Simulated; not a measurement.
# Mg2W2O8, PBE: a self-consistent calculation at fixed positions

Program: an electronic-structure code (development build), plane waves with its own PAW datasets. The cell is a slab in vacuum. It was generated, and needn't be a real material.

## Input

Lengths are in Å, energies in eV and positions fractional. Keys for the starting density, mixing and convergence are left out.

```yaml
crystal:
  lattice:
    - [4.7728, 0.0, 0.0]
    - [-0.205361, -5.076109, 0.0]
    - [0.0, 0.0, 20.26366219]
  atoms:
    - { symbol: Mg, position: [0.544472, 0.21465, 0.50861373] }
    - { symbol: Mg, position: [0.506826, 0.727827, 0.41537339] }
    - { symbol: W, position: [0.004232, 0.237204, 0.3704096] }
    - { symbol: W, position: [0.037248, 0.691548, 0.5482928] }
    - { symbol: O, position: [0.279371, 0.847704, 0.6289369] }
    - { symbol: O, position: [0.822886, 0.476859, 0.6295904] }
    - { symbol: O, position: [0.798905, 0.001905, 0.57284262] }
    - { symbol: O, position: [0.278288, 0.375558, 0.5665225] }
    - { symbol: O, position: [0.257951, 0.370315, 0.42808694] }
    - { symbol: O, position: [0.747308, 0.083526, 0.42499096] }
    - { symbol: O, position: [0.76583, 0.564707, 0.49798245] }
    - { symbol: O, position: [0.267334, 0.847492, 0.49341307] }
kpoints:
  mp_grid: { grid: [4, 4, 1], shift: [0.0, 0.0, 0.0] }
magnetization:
  spin_polarized: false
scf:
  occupations: { method: fermi_dirac }
hamiltonian:
  pseudopotentials: { kind: paw }
  xc: pbe
basis:
  ecutwfc: 420
efield:
  axis: 3
  dipole_correction: true
```

## Result

- Free energy: -29146.3364 eV per cell, -2428.8614 eV per atom (its zero depends on the PAW datasets)
- Energy extrapolated to zero smearing: -29146.0924 eV per cell
- Valence electrons: 96
- k-points at the start of the run: 10
- Spin: not polarised

Electrons near each atom are the smooth valence density's integral over a sphere (radii in Å: Mg 1.40, W 1.40, O 0.95). The spheres may overlap, only waves up to 11 Å⁻¹ are summed, and the values aren't ionic charges.

| Atom | Electrons |
|---|---|
| Mg 1 | 9.54 |
| Mg 2 | 9.05 |
| W 3 | 12.84 |
| W 4 | 13.51 |
| O 5 | 5.23 |
| O 6 | 5.20 |
| O 7 | 5.47 |
| O 8 | 5.52 |
| O 9 | 5.72 |
| O 10 | 5.75 |
| O 11 | 5.86 |
| O 12 | 5.88 |

Long-wave Fourier components of the smooth valence density, as its integral over the cell times exp(-iG·r), in electrons:

| h k l | d, Å | Re | Im |
|---|---|---|---|
| 0 0 1 | 20.264 | -82.5 | -2.10 |
| 0 0 2 | 10.132 | 49.5 | 2.04 |
| 0 0 3 | 6.755 | -14.5 | 0.31 |
| 0 1 0 | 5.076 | -3.77 | -1.02 |
| 0 0 4 | 5.066 | -7.73 | -3.54 |
| 0 1 1 | 4.924 | -6.18 | -2.94 |
| 0 1 -1 | 4.924 | 12.8 | 1.78 |
| 1 0 0 | 4.769 | 5.72 | -0.63 |
| 1 0 1 | 4.642 | -1.86 | 1.06 |
| 1 0 -1 | 4.642 | -3.24 | -0.17 |
| 0 1 2 | 4.538 | 10.4 | 7.28 |
| 0 1 -2 | 4.538 | -15.0 | 0.60 |
| 1 0 2 | 4.315 | -5.69 | -3.79 |
| 1 0 -2 | 4.315 | -3.23 | 3.79 |

This state isn't known to be the ground state.
